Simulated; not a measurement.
# Be2Te2, PBE: a self-consistent calculation at fixed positions

Program: an electronic-structure code (development build), plane waves with its own PAW datasets. The cell is strained, with displaced atoms. It was generated, and needn't be a real material.

## Input

Lengths are in Å, energies in eV and positions fractional. Keys for the starting density, mixing and convergence are left out.

```yaml
crystal:
  lattice:
    - [-2.753343, -0.022342, 2.789221]
    - [2.788286, -0.032438, 2.824164]
    - [-0.010096, 5.56511, -0.054779]
  atoms:
    - { symbol: Be, position: [0.945712, 0.043685, 0.033565], spin: 0.25 }
    - { symbol: Be, position: [0.445318, 0.552408, 0.446312], spin: 0.25 }
    - { symbol: Te, position: [0.016384, 0.530215, 0.271353], spin: 0.25 }
    - { symbol: Te, position: [0.456119, 0.000408, 0.747686], spin: 0.25 }
kpoints:
  mp_grid: { grid: [5, 5, 3], shift: [0.0, 0.0, 0.5] }
magnetization:
  spin_polarized: true
scf:
  occupations: { method: fermi_dirac, width: 0.0446 }
hamiltonian:
  pseudopotentials: { kind: paw }
  xc: pbe
basis:
  ecutwfc: 420
total_charge: 1.0
```

## Result

- Free energy: -14152.6106 eV per cell, -3538.1526 eV per atom (its zero depends on the PAW datasets)
- Energy extrapolated to zero smearing: -14152.6043 eV per cell
- Valence electrons: 35
- k-points at the start of the run: 38
- Spin: collinear, with every site's spin moment under 0.01 μB

Electrons near each atom are the smooth valence density's integral over a sphere (radii in Å: Be 1.31, Te 1.40). The spheres may overlap, only waves up to 11 Å⁻¹ are summed, and the values aren't ionic charges.

| Atom | Electrons |
|---|---|
| Be 1 | 1.75 |
| Be 2 | 2.33 |
| Te 3 | 14.33 |
| Te 4 | 13.95 |

Long-wave Fourier components of the smooth valence density, as its integral over the cell times exp(-iG·r), in electrons:

| h k l | d, Å | Re | Im |
|---|---|---|---|
| 0 0 1 | 5.564 | -1.94 | -0.61 |
| 0 1 0 | 3.968 | 0.12 | 2.20 |
| 1 0 0 | 3.919 | 0.42 | -4.30 |
| 0 1 -1 | 3.256 | 0.44 | -20.5 |
| 1 0 -1 | 3.221 | -1.65 | 19.9 |
| 0 1 1 | 3.206 | 4.23 | 19.0 |
| 1 0 1 | 3.187 | 1.54 | -18.5 |
| 1 1 0 | 2.806 | -16.1 | 0.22 |
| 0 0 2 | 2.782 | -16.5 | 2.21 |
| 1 -1 0 | 2.771 | -16.4 | -2.59 |
| 1 1 -1 | 2.526 | -3.34 | -0.03 |
| 1 1 1 | 2.486 | 5.43 | -0.53 |
| 1 -1 1 | 2.484 | 2.76 | 0.12 |
| 1 -1 -1 | 2.477 | -0.41 | -0.07 |

This state isn't known to be the ground state.
